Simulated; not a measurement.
# Nd2Cs2Cd2Se6, r2SCAN: a self-consistent calculation at fixed positions

Program: an electronic-structure code (development build), plane waves with its own PAW datasets. The cell is a known structure type with other elements put in, then strained and with its atoms displaced. It was generated, and needn't be a real material.

## Input

Lengths are in Å, energies in eV and positions fractional. Keys for the starting density, mixing and convergence are left out.

```yaml
crystal:
  lattice:
    - [4.607315, 0.05254, -0.002447]
    - [2.208682, -8.028003, -0.085919]
    - [0.006376, -0.12207, -11.241027]
  atoms:
    - { symbol: Nd, position: [0.966772, 0.003984, 0.009326] }
    - { symbol: Nd, position: [0.987248, 0.005959, 0.498304] }
    - { symbol: Cs, position: [0.756024, 0.52122, 0.742741] }
    - { symbol: Cs, position: [0.278137, 0.484557, 0.246292] }
    - { symbol: Cd, position: [0.457988, 0.071365, 0.740254] }
    - { symbol: Cd, position: [0.53191, 0.927487, 0.248735] }
    - { symbol: Se, position: [0.071866, 0.885301, 0.755464] }
    - { symbol: Se, position: [0.94053, 0.129213, 0.260211] }
    - { symbol: Se, position: [0.394605, 0.24947, 0.952288] }
    - { symbol: Se, position: [0.61684, 0.755605, 0.440796] }
    - { symbol: Se, position: [0.645185, 0.734257, 0.047987] }
    - { symbol: Se, position: [0.400202, 0.243807, 0.549284] }
kpoints:
  mp_grid: { grid: [4, 3, 2], shift: [0.0, 0.0, 0.5] }
magnetization:
  spin_polarized: false
scf:
  occupations: { method: fermi_dirac }
  lower_state_search: standard
hamiltonian:
  pseudopotentials: { kind: paw }
  xc: r2scan
basis:
  ecutwfc: 500
```

## Result

- Free energy: -75480.0836 eV per cell, -6290.0070 eV per atom (its zero depends on the PAW datasets)
- Energy extrapolated to zero smearing: -75479.7061 eV per cell
- Valence electrons: 182
- k-points at the start of the run: 12
- Spin: not polarised

Electrons near each atom are the smooth valence density's integral over a sphere (radii in Å: Nd 1.40, Cs 1.40, Cd 1.40, Se 1.40). The spheres may overlap, only waves up to 11 Å⁻¹ are summed, and the values aren't ionic charges.

| Atom | Electrons |
|---|---|
| Nd 1 | 11.36 |
| Nd 2 | 11.42 |
| Cs 3 | 6.68 |
| Cs 4 | 6.69 |
| Cd 5 | 18.73 |
| Cd 6 | 18.70 |
| Se 7 | 15.08 |
| Se 8 | 15.09 |
| Se 9 | 14.99 |
| Se 10 | 15.05 |
| Se 11 | 14.96 |
| Se 12 | 15.07 |

Long-wave Fourier components of the smooth valence density, as its integral over the cell times exp(-iG·r), in electrons:

| h k l | d, Å | Re | Im |
|---|---|---|---|
| 0 0 1 | 11.239 | -1.26 | -1.87 |
| 0 1 0 | 8.051 | 64.5 | -1.42 |
| 0 1 1 | 6.612 | 9.06 | 2.54 |
| 0 1 -1 | 6.480 | -15.8 | 1.18 |
| 0 0 2 | 5.620 | -8.53 | -0.14 |
| 0 1 2 | 4.655 | -21.2 | -0.82 |
| 0 1 -2 | 4.562 | -17.6 | -1.72 |
| 1 0 0 | 4.456 | -29.1 | 4.30 |
| 1 1 0 | 4.402 | -24.3 | 1.21 |
| 1 0 -1 | 4.149 | -17.3 | 1.98 |
| 1 0 1 | 4.136 | 20.9 | 1.84 |
| 1 1 1 | 4.109 | -18.6 | 2.11 |
| 1 1 -1 | 4.089 | 18.1 | 2.00 |
| 0 2 0 | 4.026 | -4.04 | -4.09 |

This state isn't known to be the ground state.
